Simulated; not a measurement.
# BaAlSiH, PBE: a self-consistent calculation at fixed positions

Program: an electronic-structure code (development build), plane waves with its own PAW datasets. The cell is a known structure type with other elements put in, at an estimated volume. It was generated, and needn't be a real material.

## Input

Lengths are in Å, energies in eV and positions fractional. Keys for the starting density, mixing and convergence are left out.

```yaml
crystal:
  lattice:
    - [2.158671, 3.738925, 0.0]
    - [-2.158671, 3.738925, 0.0]
    - [0.0, 0.0, 5.183047]
  atoms:
    - { symbol: Ba, position: [0.0, 0.0, 0.0] }
    - { symbol: Al, position: [0.66667, 0.66666, 0.5395] }
    - { symbol: Si, position: [0.33333, 0.33334, 0.4551] }
    - { symbol: H, position: [0.66667, 0.66666, 0.8703] }
kpoints:
  mp_grid: { grid: [5, 5, 4], shift: [0.0, 0.0, 0.0] }
magnetization:
  spin_polarized: false
scf:
  occupations: { method: fermi_dirac, width: 0.0353 }
  lower_state_search: "off"
hamiltonian:
  pseudopotentials: { kind: paw }
  xc: pbe
basis:
  ecutwfc: 420
```

## Result

- Free energy: -7140.5206 eV per cell, -1785.1301 eV per atom (its zero depends on the PAW datasets)
- Energy extrapolated to zero smearing: -7140.5206 eV per cell
- Valence electrons: 18
- k-points at the start of the run: 17
- Spin: not polarised

Electrons near each atom are the smooth valence density's integral over a sphere (radii in Å: Ba 1.40, Al 1.40, Si 1.40, H 0.66). The spheres may overlap, only waves up to 11 Å⁻¹ are summed, and the values aren't ionic charges.

| Atom | Electrons |
|---|---|
| Ba 1 | 7.40 |
| Al 2 | 2.21 |
| Si 3 | 3.31 |
| H 4 | 0.70 |

Long-wave Fourier components of the smooth valence density, as its integral over the cell times exp(-iG·r), in electrons:

| h k l | d, Å | Re | Im |
|---|---|---|---|
| 0 0 1 | 5.183 | 2.98 | 0.34 |
| 0 1 0 | 3.739 | 2.92 | -0.04 |
| 1 0 0 | 3.739 | 2.92 | -0.04 |
| 1 1 0 | 3.739 | 2.92 | 0.04 |
| 0 1 1 | 3.032 | 3.14 | 0.78 |
| 0 1 -1 | 3.032 | 4.92 | 1.14 |
| 1 0 1 | 3.032 | 3.14 | 0.78 |
| 1 0 -1 | 3.032 | 4.92 | 1.14 |
| 1 1 1 | 3.032 | 4.92 | -1.14 |
| 1 1 -1 | 3.032 | 3.14 | -0.78 |
| 0 0 2 | 2.591 | 3.07 | 0.90 |
| 1 2 0 | 2.159 | 1.95 | 0.00 |
| 1 -1 0 | 2.159 | 1.95 | 0.00 |
| 2 1 0 | 2.159 | 1.95 | 0.00 |

This state isn't known to be the ground state.
